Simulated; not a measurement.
# Li2Ca2Ce2, PBE +U: a self-consistent calculation at fixed positions

Program: an electronic-structure code (development build), plane waves with its own PAW datasets. The cell is a known structure type with other elements put in, at an estimated volume. It was generated, and needn't be a real material.

## Input

Lengths are in Å, energies in eV and positions fractional. Keys for the starting density, mixing and convergence are left out.

```yaml
crystal:
  lattice:
    - [5.50327748, 5.50327748, 0.0]
    - [8.25491622, 2.75163874, -5.79256354]
    - [2.75163874, 8.25491622, -5.79256354]
  atoms:
    - { symbol: Li, position: [0.0, 0.0, 0.0] }
    - { symbol: Li, position: [0.5, 0.5, 0.5] }
    - { symbol: Ca, position: [0.25, 0.5, 0.0] }
    - { symbol: Ca, position: [0.75, 0.0, 0.5] }
    - { symbol: Ce, position: [0.0, 0.5, 0.5], spin: 1.0 }
    - { symbol: Ce, position: [0.5, 0.0, 0.0], spin: 1.0 }
kpoints:
  mp_grid: { grid: [4, 3, 3], shift: [0.0, 0.5, 0.5] }
magnetization:
  spin_polarized: true
scf:
  occupations: { method: fermi_dirac }
  lower_state_search: full
hamiltonian:
  pseudopotentials: { kind: paw }
  xc: pbe
  hubbard:
    projectors: all-electron-ortho-atomic
    sites: [{ species: Ce, l: f, u: 7.61, j: 0.48 }]
basis:
  ecutwfc: 420
```

## Result

- Free energy: -17188.2313 eV per cell, -2864.7052 eV per atom (its zero depends on the PAW datasets)
- Energy extrapolated to zero smearing: -17188.0336 eV per cell
- Valence electrons: 50
- k-points at the start of the run: 19 (the crystal's symmetry wasn't imposed)
- Spin: collinear
- Total spin moment of the cell: about 0.0 μB

Electrons near each atom are the smooth valence density's integral over a sphere (radii in Å: Li 1.40, Ca 1.40, Ce 1.40). The spheres may overlap, only waves up to 11 Å⁻¹ are summed, and the values aren't ionic charges. The spin moments are the program's own, from other spheres that don't overlap.

| Atom | Electrons | Spin moment, μB |
|---|---|---|
| Li 1 | 2.32 | 0.02 |
| Li 2 | 2.32 | -0.02 |
| Ca 3 | 8.26 | 0.00 |
| Ca 4 | 8.26 | 0.00 |
| Ce 5 | 9.18 | -1.67 |
| Ce 6 | 9.18 | 1.67 |

Long-wave Fourier components of the smooth valence density, as its integral over the cell times exp(-iG·r), in electrons:

| h k l | d, Å | Re | Im |
|---|---|---|---|
| 0 1 1 | 5.793 | 6.50 | 0.00 |
| 1 0 1 | 4.971 | -11.2 | -15.0 |
| 1 1 2 | 4.971 | -11.2 | 15.0 |
| 1 2 1 | 4.971 | -11.2 | -15.0 |
| 1 1 0 | 4.971 | -11.2 | 15.0 |
| 0 1 -1 | 3.891 | 3.35 | 0.00 |
| 2 2 2 | 3.891 | 3.32 | 0.00 |
| 2 3 3 | 3.230 | 25.5 | 0.00 |
| 0 0 2 | 3.230 | 25.5 | 0.00 |
| 0 2 0 | 3.230 | 25.5 | 0.00 |
| 2 1 1 | 3.230 | 25.5 | 0.00 |
| 1 2 3 | 3.161 | -6.26 | -11.2 |
| 1 3 2 | 3.161 | -6.26 | 11.2 |
| 1 -1 0 | 3.161 | -6.27 | 11.2 |

This state isn't known to be the ground state. An open f shell has many self-consistent states, and a run often ends in a higher one.
